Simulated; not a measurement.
# Mg6Sb4, r2SCAN: a self-consistent calculation at fixed positions

Program: an electronic-structure code (development build), plane waves with its own PAW datasets. The cell is a known structure type with other elements put in, at an estimated volume. It was generated, and needn't be a real material.

## Input

Lengths are in Å, energies in eV and positions fractional. Keys for the starting density, mixing and convergence are left out.

```yaml
crystal:
  lattice:
    - [6.496053, 0.0, 0.0]
    - [0.0, 6.496053, 0.0]
    - [0.0, 0.0, 6.496053]
  atoms:
    - { symbol: Mg, position: [0.0, 0.5, 0.5] }
    - { symbol: Mg, position: [0.0, 0.5, 0.0] }
    - { symbol: Mg, position: [0.5, 0.0, 0.5] }
    - { symbol: Mg, position: [0.0, 0.0, 0.5] }
    - { symbol: Mg, position: [0.5, 0.0, 0.0] }
    - { symbol: Mg, position: [0.5, 0.5, 0.0] }
    - { symbol: Sb, position: [0.25, 0.25, 0.25] }
    - { symbol: Sb, position: [0.25, 0.75, 0.75] }
    - { symbol: Sb, position: [0.75, 0.75, 0.25] }
    - { symbol: Sb, position: [0.75, 0.25, 0.75] }
kpoints:
  mp_grid: { grid: [3, 3, 3], shift: [0.0, 0.0, 0.0] }
magnetization:
  spin_polarized: false
scf:
  occupations: { method: fermi_dirac }
  lower_state_search: "off"
hamiltonian:
  pseudopotentials: { kind: paw }
  xc: r2scan
basis:
  ecutwfc: 500
```

## Result

- Free energy: -37558.6818 eV per cell, -3755.8682 eV per atom (its zero depends on the PAW datasets)
- Energy extrapolated to zero smearing: -37558.6797 eV per cell
- Valence electrons: 120
- k-points at the start of the run: 4
- Spin: not polarised

Electrons near each atom are the smooth valence density's integral over a sphere (radii in Å: Mg 1.40, Sb 1.40). The spheres may overlap, only waves up to 11 Å⁻¹ are summed, and the values aren't ionic charges.

| Atom | Electrons |
|---|---|
| Mg 1 | 8.91 |
| Mg 2 | 8.91 |
| Mg 3 | 8.91 |
| Mg 4 | 8.91 |
| Mg 5 | 8.91 |
| Mg 6 | 8.91 |
| Sb 7 | 13.35 |
| Sb 8 | 13.35 |
| Sb 9 | 13.35 |
| Sb 10 | 13.35 |

Long-wave Fourier components of the smooth valence density, as its integral over the cell times exp(-iG·r), in electrons:

| h k l | d, Å | Re | Im |
|---|---|---|---|
| 0 1 1 | 4.593 | -16.2 | 0.00 |
| 0 1 -1 | 4.593 | -16.2 | 0.00 |
| 1 0 1 | 4.593 | -16.2 | 0.00 |
| 1 0 -1 | 4.593 | -16.2 | 0.00 |
| 1 1 0 | 4.593 | -16.2 | 0.00 |
| 1 -1 0 | 4.593 | -16.2 | 0.00 |
| 1 1 1 | 3.751 | 0.00 | 42.3 |
| 1 1 -1 | 3.751 | 0.00 | -42.3 |
| 1 -1 1 | 3.751 | 0.00 | -42.3 |
| 1 -1 -1 | 3.751 | 0.00 | 42.3 |
| 0 0 2 | 3.248 | 5.68 | 0.00 |
| 0 2 0 | 3.248 | 5.68 | 0.00 |
| 2 0 0 | 3.248 | 5.68 | 0.00 |
| 1 1 2 | 2.652 | -13.3 | 0.00 |

This state isn't known to be the ground state.
